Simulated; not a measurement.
# Ba2Hg2S2O2, PBE: a self-consistent calculation at fixed positions

Program: an electronic-structure code (development build), plane waves with its own PAW datasets. The cell is a known structure type with other elements put in, at an estimated volume. It was generated, and needn't be a real material.

## Input

Lengths are in Å, energies in eV and positions fractional. Keys for the starting density, mixing and convergence are left out.

```yaml
crystal:
  lattice:
    - [4.156133, 0.0, 0.0]
    - [2.078066, -6.742137, 0.0]
    - [0.0, 0.0, -6.417411]
  atoms:
    - { symbol: Ba, position: [0.39205, 0.2159, 0.75] }
    - { symbol: Ba, position: [0.60795, 0.7841, 0.25] }
    - { symbol: Hg, position: [0.09778, 0.80444, 0.75] }
    - { symbol: Hg, position: [0.90222, 0.19556, 0.25] }
    - { symbol: S, position: [0.69394, 0.61212, 0.75] }
    - { symbol: S, position: [0.30606, 0.38788, 0.25] }
    - { symbol: O, position: [0.0, 0.0, 0.0] }
    - { symbol: O, position: [0.0, 0.0, 0.5] }
kpoints:
  mp_grid: { grid: [5, 3, 3], shift: [0.0, 0.5, 0.0] }
magnetization:
  spin_polarized: false
scf:
  occupations: { method: fermi_dirac }
  lower_state_search: "off"
hamiltonian:
  pseudopotentials: { kind: paw }
  xc: pbe
basis:
  ecutwfc: 420
```

## Result

- Free energy: -42469.1458 eV per cell, -5308.6432 eV per atom (its zero depends on the PAW datasets)
- Energy extrapolated to zero smearing: -42469.1454 eV per cell
- Valence electrons: 84
- k-points at the start of the run: 16
- Spin: not polarised

Electrons near each atom are the smooth valence density's integral over a sphere (radii in Å: Ba 1.40, Hg 1.40, S 1.32, O 0.95). The spheres may overlap, only waves up to 11 Å⁻¹ are summed, and the values aren't ionic charges.

| Atom | Electrons |
|---|---|
| Ba 1 | 7.32 |
| Ba 2 | 7.32 |
| Hg 3 | 18.90 |
| Hg 4 | 18.90 |
| S 5 | 5.39 |
| S 6 | 5.39 |
| O 7 | 5.65 |
| O 8 | 5.65 |

Long-wave Fourier components of the smooth valence density, as its integral over the cell times exp(-iG·r), in electrons:

| h k l | d, Å | Re | Im |
|---|---|---|---|
| 0 1 0 | 6.742 | 18.9 | 0.00 |
| 0 1 1 | 4.648 | -24.3 | 0.00 |
| 0 1 -1 | 4.648 | 24.3 | 0.00 |
| 1 0 0 | 3.972 | 24.3 | 0.00 |
| 1 1 0 | 3.972 | 24.3 | 0.00 |
| 1 0 1 | 3.377 | 14.9 | 0.00 |
| 1 0 -1 | 3.377 | -14.9 | 0.00 |
| 1 1 1 | 3.377 | -14.9 | 0.00 |
| 1 1 -1 | 3.377 | 14.9 | 0.00 |
| 0 2 0 | 3.371 | -17.9 | 0.00 |
| 0 0 2 | 3.209 | -30.2 | 0.00 |
| 1 2 0 | 3.051 | 10.3 | 0.00 |
| 1 -1 0 | 3.051 | 10.3 | 0.00 |
| 0 2 1 | 2.984 | -7.57 | 0.00 |

This state isn't known to be the ground state.
